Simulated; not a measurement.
# Na8Mg4Pb4, PBE: a self-consistent calculation at fixed positions

Program: an electronic-structure code (development build), plane waves with its own PAW datasets. The cell is a slab in vacuum. It was generated, and needn't be a real material.

## Input

Lengths are in Å, energies in eV and positions fractional. Keys for the starting density, mixing and convergence are left out.

```yaml
crystal:
  lattice:
    - [5.127989, 0.0, 0.0]
    - [-2.555714, -10.99095, 0.0]
    - [0.0, 0.0, 20.602558]
  atoms:
    - { symbol: Na, position: [0.294662, 0.615377, 0.006427] }
    - { symbol: Na, position: [0.839555, 0.761947, 0.20941] }
    - { symbol: Na, position: [0.551903, 0.129463, 0.045908] }
    - { symbol: Na, position: [0.184499, 0.290531, 0.23374] }
    - { symbol: Na, position: [0.015834, 0.025291, 0.151093] }
    - { symbol: Na, position: [0.592037, 0.192645, 0.344818] }
    - { symbol: Na, position: [0.272464, 0.559163, 0.182173] }
    - { symbol: Na, position: [0.839939, 0.686144, 0.37074] }
    - { symbol: Mg, position: [0.697493, 0.361965, 0.145548] }
    - { symbol: Mg, position: [0.224725, 0.526297, 0.342233] }
    - { symbol: Mg, position: [0.899876, 0.784001, 0.051933] }
    - { symbol: Mg, position: [0.48855, 0.933746, 0.237301] }
    - { symbol: Pb, position: [0.162596, 0.336847, 0.08652] }
    - { symbol: Pb, position: [0.741223, 0.479286, 0.287388] }
    - { symbol: Pb, position: [0.440896, 0.843204, 0.118655] }
    - { symbol: Pb, position: [0.011491, 0.977975, 0.31067] }
kpoints:
  mp_grid: { grid: [4, 2, 1], shift: [0.0, 0.5, 0.0] }
magnetization:
  spin_polarized: false
scf:
  occupations: { method: fermi_dirac }
  lower_state_search: "off"
hamiltonian:
  pseudopotentials: { kind: paw }
  xc: pbe
basis:
  ecutwfc: 420
```

## Result

- Free energy: -67210.2982 eV per cell, -4200.6436 eV per atom (its zero depends on the PAW datasets)
- Energy extrapolated to zero smearing: -67210.1819 eV per cell
- Valence electrons: 168
- k-points at the start of the run: 4
- Spin: not polarised

Electrons near each atom are the smooth valence density's integral over a sphere (radii in Å: Na 1.40, Mg 1.40, Pb 1.40). The spheres may overlap, only waves up to 11 Å⁻¹ are summed, and the values aren't ionic charges.

| Atom | Electrons |
|---|---|
| Na 1 | 8.19 |
| Na 2 | 8.33 |
| Na 3 | 8.17 |
| Na 4 | 8.29 |
| Na 5 | 8.29 |
| Na 6 | 8.17 |
| Na 7 | 8.28 |
| Na 8 | 8.28 |
| Mg 9 | 8.86 |
| Mg 10 | 8.87 |
| Mg 11 | 8.79 |
| Mg 12 | 8.92 |
| Pb 13 | 12.11 |
| Pb 14 | 12.17 |
| Pb 15 | 12.18 |
| Pb 16 | 12.04 |

Long-wave Fourier components of the smooth valence density, as its integral over the cell times exp(-iG·r), in electrons:

| h k l | d, Å | Re | Im |
|---|---|---|---|
| 0 0 1 | 20.603 | 42.8 | -122 |
| 0 1 0 | 10.991 | -6.33 | 8.66 |
| 0 0 2 | 10.301 | -34.7 | -27.1 |
| 0 1 1 | 9.697 | 6.34 | 5.55 |
| 0 1 -1 | 9.697 | -0.30 | -0.48 |
| 0 1 2 | 7.516 | -1.91 | -5.55 |
| 0 1 -2 | 7.516 | 1.13 | 10.9 |
| 0 0 3 | 6.867 | 18.3 | -11.9 |
| 0 1 3 | 5.824 | -7.84 | 0.66 |
| 0 1 -3 | 5.824 | -6.46 | 2.82 |
| 0 2 0 | 5.495 | 4.81 | 13.4 |
| 0 2 1 | 5.310 | 1.92 | 1.53 |
| 0 2 -1 | 5.310 | -32.0 | 25.7 |
| 0 0 4 | 5.151 | -11.7 | -31.3 |

This state isn't known to be the ground state.
